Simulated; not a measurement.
# Fe4P2O10, a composed functional: a self-consistent calculation at fixed positions

Program: an electronic-structure code (development build), plane waves with its own PAW datasets. The cell matches entry 1545074 of the Crystallography Open Database, at 0.981 times its volume per atom.

## Input

Lengths are in Å, energies in eV and positions fractional. Keys for the starting density, mixing and convergence are left out.

```yaml
crystal:
  lattice:
    - [-2.65139556, 2.65139556, 6.1897366]
    - [2.65139556, -2.65139556, 6.1897366]
    - [2.65139556, 2.65139556, -6.1897366]
  atoms:
    - { symbol: Fe, position: [0.5, 0.5, 0.0] }
    - { symbol: Fe, position: [0.5, 0.0, 0.0] }
    - { symbol: Fe, position: [0.0, 0.5, 0.5] }
    - { symbol: Fe, position: [0.5, 0.5, 0.5] }
    - { symbol: P, position: [0.875, 0.125, 0.75] }
    - { symbol: P, position: [0.125, 0.875, 0.25] }
    - { symbol: O, position: [0.3025, 0.8075, 0.495] }
    - { symbol: O, position: [0.8075, 0.8125, 0.505] }
    - { symbol: O, position: [0.8125, 0.8075, 0.005] }
    - { symbol: O, position: [0.8075, 0.3025, 0.995] }
    - { symbol: O, position: [0.6975, 0.1925, 0.505] }
    - { symbol: O, position: [0.1925, 0.6975, 0.005] }
    - { symbol: O, position: [0.1875, 0.1925, 0.995] }
    - { symbol: O, position: [0.1925, 0.1875, 0.495] }
    - { symbol: O, position: [0.625, 0.375, 0.25] }
    - { symbol: O, position: [0.375, 0.625, 0.75] }
kpoints:
  mp_grid: { grid: [4, 4, 5], shift: [0.0, 0.0, 0.0] }
magnetization:
  spin_polarized: false
scf:
  occupations: { method: cold, width: 0.0261 }
  lower_state_search: "off"
hamiltonian:
  pseudopotentials: { kind: paw }
  xc: { exchange: rpw86, correlation: lda }
basis:
  ecutwfc: 420
```

## Result

- Free energy: -25513.3828 eV per cell, -1594.5864 eV per atom (its zero depends on the PAW datasets)
- Energy extrapolated to zero smearing: -25513.3826 eV per cell
- Valence electrons: 134
- k-points at the start of the run: 27
- Spin: not polarised

Electrons near each atom are the smooth valence density's integral over a sphere (radii in Å: Fe 1.40, P 1.39, O 0.95). The spheres may overlap, only waves up to 11 Å⁻¹ are summed, and the values aren't ionic charges.

| Atom | Electrons |
|---|---|
| Fe 1 | 15.97 |
| Fe 2 | 15.97 |
| Fe 3 | 15.97 |
| Fe 4 | 15.97 |
| P 5 | 9.54 |
| P 6 | 9.54 |
| O 7 | 5.94 |
| O 8 | 5.95 |
| O 9 | 5.95 |
| O 10 | 5.94 |
| O 11 | 5.94 |
| O 12 | 5.94 |
| O 13 | 5.95 |
| O 14 | 5.95 |
| O 15 | 5.66 |
| O 16 | 5.66 |

Long-wave Fourier components of the smooth valence density, as its integral over the cell times exp(-iG·r), in electrons:

| h k l | d, Å | Re | Im |
|---|---|---|---|
| 0 1 0 | 4.874 | -22.5 | 0.00 |
| 0 1 -1 | 4.874 | 22.5 | 0.00 |
| 1 0 0 | 4.874 | -22.5 | 0.00 |
| 1 0 -1 | 4.874 | -22.5 | 0.00 |
| 1 2 -1 | 3.257 | -35.7 | 0.00 |
| 1 2 -2 | 3.257 | -35.7 | 0.00 |
| 2 1 -2 | 3.257 | -35.7 | 0.00 |
| 2 1 -1 | 3.257 | 35.7 | 0.00 |
| 0 2 -1 | 3.207 | -13.5 | 0.00 |
| 1 1 0 | 3.207 | 13.5 | 0.00 |
| 2 0 -1 | 3.207 | 13.5 | 0.00 |
| 1 1 -2 | 3.207 | -13.5 | 0.00 |
| 2 2 -2 | 3.095 | 38.1 | 0.00 |
| 1 -1 -1 | 2.651 | 10.3 | 0.00 |

This state isn't known to be the ground state.
